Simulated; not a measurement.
# O8Ti2Al4, a composed functional: a self-consistent calculation at fixed positions

Program: an electronic-structure code (development build), plane waves with its own PAW datasets. The cell is a known structure type with other elements put in, at an estimated volume. It was generated, and needn't be a real material.

## Input

Lengths are in Å, energies in eV and positions fractional. Keys for the starting density, mixing and convergence are left out.

```yaml
crystal:
  lattice:
    - [0.0, 4.12393934, 4.12393934]
    - [4.12393934, 0.0, 4.12393934]
    - [4.12393934, 4.12393934, 0.0]
  atoms:
    - { symbol: O, position: [0.375, 0.375, 0.375] }
    - { symbol: O, position: [0.375, 0.875, 0.875] }
    - { symbol: O, position: [0.375, 0.375, 0.875] }
    - { symbol: O, position: [0.875, 0.375, 0.875] }
    - { symbol: O, position: [0.875, 0.375, 0.375] }
    - { symbol: O, position: [0.875, 0.875, 0.875] }
    - { symbol: O, position: [0.375, 0.875, 0.375] }
    - { symbol: O, position: [0.875, 0.875, 0.375] }
    - { symbol: Ti, position: [0.0, 0.0, 0.0] }
    - { symbol: Ti, position: [0.25, 0.25, 0.25] }
    - { symbol: Al, position: [0.625, 0.625, 0.625] }
    - { symbol: Al, position: [0.125, 0.625, 0.625] }
    - { symbol: Al, position: [0.625, 0.625, 0.125] }
    - { symbol: Al, position: [0.625, 0.125, 0.625] }
kpoints:
  mp_grid: { grid: [4, 4, 4], shift: [0.0, 0.0, 0.0] }
magnetization:
  spin_polarized: false
scf:
  occupations: { method: fermi_dirac }
  lower_state_search: "off"
hamiltonian:
  pseudopotentials: { kind: paw }
  xc: { exchange: { b88: 0.79, rpw86: 0.21 }, correlation: pbe }
basis:
  ecutwfc: 420
```

## Result

- Free energy: -11750.0015 eV per cell, -839.2858 eV per atom (its zero depends on the PAW datasets)
- Energy extrapolated to zero smearing: -11749.8524 eV per cell
- Valence electrons: 84
- k-points at the start of the run: 8
- Spin: not polarised

Electrons near each atom are the smooth valence density's integral over a sphere (radii in Å: O 0.95, Ti 1.40, Al 1.40). The spheres may overlap, only waves up to 11 Å⁻¹ are summed, and the values aren't ionic charges.

| Atom | Electrons |
|---|---|
| O 1 | 5.83 |
| O 2 | 5.83 |
| O 3 | 5.83 |
| O 4 | 5.83 |
| O 5 | 5.83 |
| O 6 | 5.83 |
| O 7 | 5.83 |
| O 8 | 5.83 |
| Ti 9 | 13.05 |
| Ti 10 | 13.05 |
| Al 11 | 2.74 |
| Al 12 | 2.74 |
| Al 13 | 2.74 |
| Al 14 | 2.74 |

Long-wave Fourier components of the smooth valence density, as its integral over the cell times exp(-iG·r), in electrons:

| h k l | d, Å | Re | Im |
|---|---|---|---|
| 0 0 1 | 4.762 | 7.46 | -7.46 |
| 0 1 0 | 4.762 | 7.46 | -7.46 |
| 1 0 0 | 4.762 | 7.46 | -7.46 |
| 1 1 1 | 4.762 | 7.46 | 7.46 |
| 0 1 -1 | 2.916 | 14.5 | 0.00 |
| 1 0 -1 | 2.916 | 14.5 | 0.00 |
| 1 1 2 | 2.916 | 14.5 | 0.00 |
| 1 2 1 | 2.916 | 14.5 | 0.00 |
| 1 -1 0 | 2.916 | 14.5 | 0.00 |
| 2 1 1 | 2.916 | 14.5 | 0.00 |
| 0 1 2 | 2.487 | 6.49 | 6.49 |
| 0 2 1 | 2.487 | 6.49 | 6.49 |
| 1 0 2 | 2.487 | 6.49 | 6.49 |
| 1 1 -1 | 2.487 | 6.49 | -6.49 |

This state isn't known to be the ground state.
